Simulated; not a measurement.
# Cd4Pr4, PBE: a self-consistent calculation at fixed positions

Program: an electronic-structure code (development build), plane waves with its own PAW datasets. The cell is a crystal's, with a point defect. It was generated, and needn't be a real material.

## Input

Lengths are in Å, energies in eV and positions fractional. Keys for the starting density, mixing and convergence are left out.

```yaml
crystal:
  lattice:
    - [7.730681, 0.040153, -0.03376]
    - [0.040153, 7.865836, -0.014376]
    - [-0.01688, -0.007188, 3.951832]
  atoms:
    - { symbol: Cd, position: [0.011584, 0.015478, 0.988619] }
    - { symbol: Pr, position: [0.004278, 0.491868, 0.998658] }
    - { symbol: Cd, position: [0.503572, 0.971134, 0.987685] }
    - { symbol: Cd, position: [0.504204, 0.515582, 0.033149] }
    - { symbol: Pr, position: [0.264823, 0.271888, 0.501835] }
    - { symbol: Pr, position: [0.249994, 0.754114, 0.482918] }
    - { symbol: Pr, position: [0.769103, 0.266054, 0.508909] }
    - { symbol: Cd, position: [0.787553, 0.758353, 0.545929] }
kpoints:
  mp_grid: { grid: [3, 3, 5], shift: [0.0, 0.5, 0.5] }
magnetization:
  spin_polarized: false
scf:
  occupations: { method: fermi_dirac }
  lower_state_search: "off"
hamiltonian:
  pseudopotentials: { kind: paw }
  xc: pbe
basis:
  ecutwfc: 420
```

## Result

- Free energy: -60754.7076 eV per cell, -7594.3385 eV per atom (its zero depends on the PAW datasets)
- Energy extrapolated to zero smearing: -60753.8212 eV per cell
- Valence electrons: 132
- k-points at the start of the run: 23
- Spin: not polarised

Electrons near each atom are the smooth valence density's integral over a sphere (radii in Å: Cd 1.40, Pr 1.40). The spheres may overlap, only waves up to 11 Å⁻¹ are summed, and the values aren't ionic charges.

| Atom | Electrons |
|---|---|
| Cd 1 | 18.72 |
| Pr 2 | 10.56 |
| Cd 3 | 18.68 |
| Cd 4 | 18.73 |
| Pr 5 | 10.43 |
| Pr 6 | 10.42 |
| Pr 7 | 10.43 |
| Cd 8 | 18.64 |

Long-wave Fourier components of the smooth valence density, as its integral over the cell times exp(-iG·r), in electrons:

| h k l | d, Å | Re | Im |
|---|---|---|---|
| 0 1 0 | 7.865 | 5.69 | 10.4 |
| 1 0 0 | 7.730 | -2.78 | 6.16 |
| 1 1 0 | 5.542 | 0.54 | -3.37 |
| 1 -1 0 | 5.485 | 15.5 | 3.24 |
| 0 0 1 | 3.952 | 16.4 | 3.32 |
| 0 2 0 | 3.933 | 15.0 | 6.02 |
| 2 0 0 | 3.865 | 18.0 | 6.03 |
| 0 1 -1 | 3.536 | 11.7 | -10.5 |
| 1 0 -1 | 3.531 | -6.32 | -11.7 |
| 0 1 1 | 3.526 | 5.99 | 0.14 |
| 1 2 0 | 3.520 | -11.8 | -12.4 |
| 1 0 1 | 3.506 | -16.3 | -3.51 |
| 1 -2 0 | 3.491 | -9.85 | -4.13 |
| 2 1 0 | 3.483 | 4.54 | -6.14 |

This state isn't known to be the ground state.
